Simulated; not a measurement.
# Bi4Th2, r2SCAN: a self-consistent calculation at fixed positions

Program: an electronic-structure code (development build), plane waves with its own PAW datasets. The cell is strained, with displaced atoms. It was generated, and needn't be a real material.

## Input

Lengths are in Å, energies in eV and positions fractional. Keys for the starting density, mixing and convergence are left out.

```yaml
crystal:
  lattice:
    - [4.403715, 0.012967, 0.016475]
    - [0.012967, 4.460057, -0.001969]
    - [0.034101, -0.004076, 9.138646]
  atoms:
    - { symbol: Bi, position: [0.96492, 0.094623, 0.003443] }
    - { symbol: Bi, position: [0.51887, 0.566037, 8.3e-05] }
    - { symbol: Bi, position: [0.389888, 0.005837, 0.607053] }
    - { symbol: Bi, position: [0.074709, 0.524011, 0.393645] }
    - { symbol: Th, position: [0.547448, 0.973668, 0.266939] }
    - { symbol: Th, position: [0.005742, 0.444584, 0.759806] }
kpoints:
  mp_grid: { grid: [4, 4, 2], shift: [0.0, 0.5, 0.5] }
magnetization:
  spin_polarized: false
scf:
  occupations: { method: fermi_dirac }
  lower_state_search: "off"
hamiltonian:
  pseudopotentials: { kind: paw }
  xc: r2scan
basis:
  ecutwfc: 500
```

## Result

- Free energy: -76133.9511 eV per cell, -12688.9918 eV per atom (its zero depends on the PAW datasets)
- Energy extrapolated to zero smearing: -76133.9044 eV per cell
- Valence electrons: 84
- k-points at the start of the run: 16
- Spin: not polarised

Electrons near each atom are the smooth valence density's integral over a sphere (radii in Å: Bi 1.40, Th 1.40). The spheres may overlap, only waves up to 11 Å⁻¹ are summed, and the values aren't ionic charges.

| Atom | Electrons |
|---|---|
| Bi 1 | 13.22 |
| Bi 2 | 13.13 |
| Bi 3 | 13.06 |
| Bi 4 | 13.03 |
| Th 5 | 8.56 |
| Th 6 | 8.68 |

Long-wave Fourier components of the smooth valence density, as the integral over the cell of the density times exp(-iG·r), in electrons:

| h k l | d, Å | Re | Im |
|---|---|---|---|
| 0 0 1 | 9.139 | 5.46 | -0.21 |
| 0 0 2 | 4.569 | 13.4 | 1.85 |
| 0 1 0 | 4.460 | -0.54 | -1.68 |
| 1 0 0 | 4.404 | 1.46 | -6.53 |
| 0 1 -1 | 4.010 | -6.13 | -3.69 |
| 0 1 1 | 4.007 | 2.26 | -1.82 |
| 1 0 1 | 3.979 | 3.08 | 12.8 |
| 1 0 -1 | 3.955 | -3.37 | 11.0 |
| 0 1 -2 | 3.193 | 0.69 | 16.1 |
| 0 1 2 | 3.190 | -2.57 | -16.7 |
| 1 0 2 | 3.183 | -1.80 | 12.9 |
| 1 0 -2 | 3.159 | 1.55 | -13.1 |
| 1 1 0 | 3.143 | -6.43 | -8.34 |
| 1 -1 0 | 3.124 | -7.77 | 9.04 |

This state isn't known to be the ground state.
